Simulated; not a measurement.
# Be2N2, r2SCAN: a self-consistent calculation at fixed positions

Program: an electronic-structure code (development build), plane waves with its own PAW datasets. The cell is a known structure type with other elements put in, then strained and with its atoms displaced. It was generated, and needn't be a real material.

## Input

Lengths are in Å, energies in eV and positions fractional. Keys for the starting density, mixing and convergence are left out.

```yaml
crystal:
  lattice:
    - [1.341364, 2.306008, 0.005464]
    - [-1.402395, 2.341244, 0.008638]
    - [-0.005155, 0.013222, 4.420983]
  atoms:
    - { symbol: Be, position: [0.322064, 0.355708, 0.00379] }
    - { symbol: Be, position: [0.717311, 0.598332, 0.505539] }
    - { symbol: "N", position: [0.339777, 0.300342, 0.39857] }
    - { symbol: "N", position: [0.691512, 0.64722, 0.87491] }
kpoints:
  mp_grid: { grid: [8, 7, 4], shift: [0.5, 0.5, 0.5] }
magnetization:
  spin_polarized: false
scf:
  occupations: { method: fermi_dirac, width: 0.0442 }
  lower_state_search: "off"
hamiltonian:
  pseudopotentials: { kind: paw }
  xc: r2scan
basis:
  ecutwfc: 500
```

## Result

- Free energy: -956.2645 eV per cell, -239.0661 eV per atom (its zero depends on the PAW datasets)
- Energy extrapolated to zero smearing: -956.2517 eV per cell
- Valence electrons: 14
- k-points at the start of the run: 112
- Spin: not polarised

Electrons near each atom are the smooth valence density's integral over a sphere (radii in Å: Be 1.31, N 1.02). The spheres may overlap, only waves up to 11 Å⁻¹ are summed, and the values aren't ionic charges.

| Atom | Electrons |
|---|---|
| Be 1 | 3.99 |
| Be 2 | 4.52 |
| N 3 | 5.02 |
| N 4 | 5.03 |

Long-wave Fourier components of the smooth valence density, as its integral over the cell times exp(-iG·r), in electrons:

| h k l | d, Å | Re | Im |
|---|---|---|---|
| 0 0 1 | 4.421 | -0.44 | 0.50 |
| 0 1 0 | 2.389 | -3.00 | -0.46 |
| 1 0 0 | 2.336 | -2.47 | 0.28 |
| 1 1 0 | 2.323 | -3.30 | -0.24 |
| 0 0 2 | 2.211 | 1.14 | 4.84 |
| 0 1 1 | 2.106 | -2.99 | 2.29 |
| 0 1 -1 | 2.098 | 2.24 | 3.42 |
| 1 0 1 | 2.066 | -2.21 | 2.84 |
| 1 0 -1 | 2.064 | 2.90 | 2.56 |
| 1 1 1 | 2.062 | 2.67 | -2.44 |
| 1 1 -1 | 2.051 | -2.01 | -2.45 |
| 0 1 2 | 1.627 | 0.01 | -1.62 |
| 0 1 -2 | 1.619 | -0.33 | 0.85 |
| 1 0 2 | 1.606 | -0.29 | -1.38 |

This state isn't known to be the ground state.
